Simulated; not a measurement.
# Pd4As4Se4, r2SCAN with spin-orbit coupling: a self-consistent calculation at fixed positions

Program: an electronic-structure code (development build), plane waves with its own PAW datasets. The cell is strained, with displaced atoms. It was generated, and needn't be a real material.

## Input

Lengths are in Å, energies in eV and positions fractional. Keys for the starting density, mixing and convergence are left out.

```yaml
crystal:
  lattice:
    - [6.164064, -0.089674, -0.056784]
    - [-0.089674, 6.11368, 0.056908]
    - [-0.056784, 0.056908, 6.091758]
  atoms:
    - { symbol: Pd, position: [0.96067, 0.997326, 0.978484] }
    - { symbol: Pd, position: [0.494191, 0.982132, 0.507682] }
    - { symbol: Pd, position: [0.518095, 0.525474, 0.995324] }
    - { symbol: Pd, position: [0.01375, 0.49186, 0.531883] }
    - { symbol: As, position: [0.622161, 0.597157, 0.618629] }
    - { symbol: As, position: [0.894238, 0.390328, 0.142373] }
    - { symbol: As, position: [0.110556, 0.897167, 0.364048] }
    - { symbol: As, position: [0.392053, 0.103264, 0.897496] }
    - { symbol: Se, position: [0.379826, 0.370702, 0.37658] }
    - { symbol: Se, position: [0.110438, 0.643176, 0.878308] }
    - { symbol: Se, position: [0.886479, 0.138562, 0.632195] }
    - { symbol: Se, position: [0.606164, 0.91719, 0.109759] }
kpoints:
  mp_grid: { grid: [3, 3, 3], shift: [0.0, 0.0, 0.5] }
magnetization:
  noncollinear: true
  spin_orbit: true
scf:
  occupations: { method: fermi_dirac }
hamiltonian:
  pseudopotentials: { kind: paw_fr }
  xc: r2scan
basis:
  ecutwfc: 500
```

## Result

- Free energy: -69261.9701 eV per cell, -5771.8308 eV per atom (its zero depends on the PAW datasets)
- Energy extrapolated to zero smearing: -69261.8769 eV per cell
- Valence electrons: 196
- k-points at the start of the run: 14
- Spin: spinor wavefunctions, with every site's spin moment under 0.01 μB

Electrons near each atom are the smooth valence density's integral over a sphere (radii in Å: Pd 1.40, As 1.40, Se 1.40). The spheres may overlap, only waves up to 11 Å⁻¹ are summed, and the values aren't ionic charges.

| Atom | Electrons |
|---|---|
| Pd 1 | 17.60 |
| Pd 2 | 17.39 |
| Pd 3 | 17.36 |
| Pd 4 | 17.56 |
| As 5 | 14.04 |
| As 6 | 13.92 |
| As 7 | 13.90 |
| As 8 | 14.18 |
| Se 9 | 15.06 |
| Se 10 | 15.16 |
| Se 11 | 15.27 |
| Se 12 | 15.42 |

Long-wave Fourier components of the smooth valence density, as the integral over the cell of the density times exp(-iG·r), in electrons:

| h k l | d, Å | Re | Im |
|---|---|---|---|
| 1 0 0 | 6.161 | 0.45 | 3.60 |
| 0 1 0 | 6.111 | 3.06 | -0.08 |
| 0 0 1 | 6.090 | 2.13 | 4.58 |
| 1 -1 0 | 4.403 | -5.32 | 3.65 |
| 1 0 -1 | 4.371 | 1.08 | 0.25 |
| 0 1 1 | 4.354 | 3.16 | 5.02 |
| 1 0 1 | 4.293 | -4.98 | 10.2 |
| 1 1 0 | 4.277 | -0.86 | -0.46 |
| 0 1 -1 | 4.275 | 9.21 | 8.77 |
| 1 -1 -1 | 3.613 | 14.3 | 2.31 |
| 1 -1 1 | 3.525 | 10.7 | -2.35 |
| 1 1 1 | 3.501 | 15.6 | 8.83 |
| 1 1 -1 | 3.500 | 13.6 | 1.72 |
| 2 0 0 | 3.081 | 59.2 | 1.81 |

This state isn't known to be the ground state.
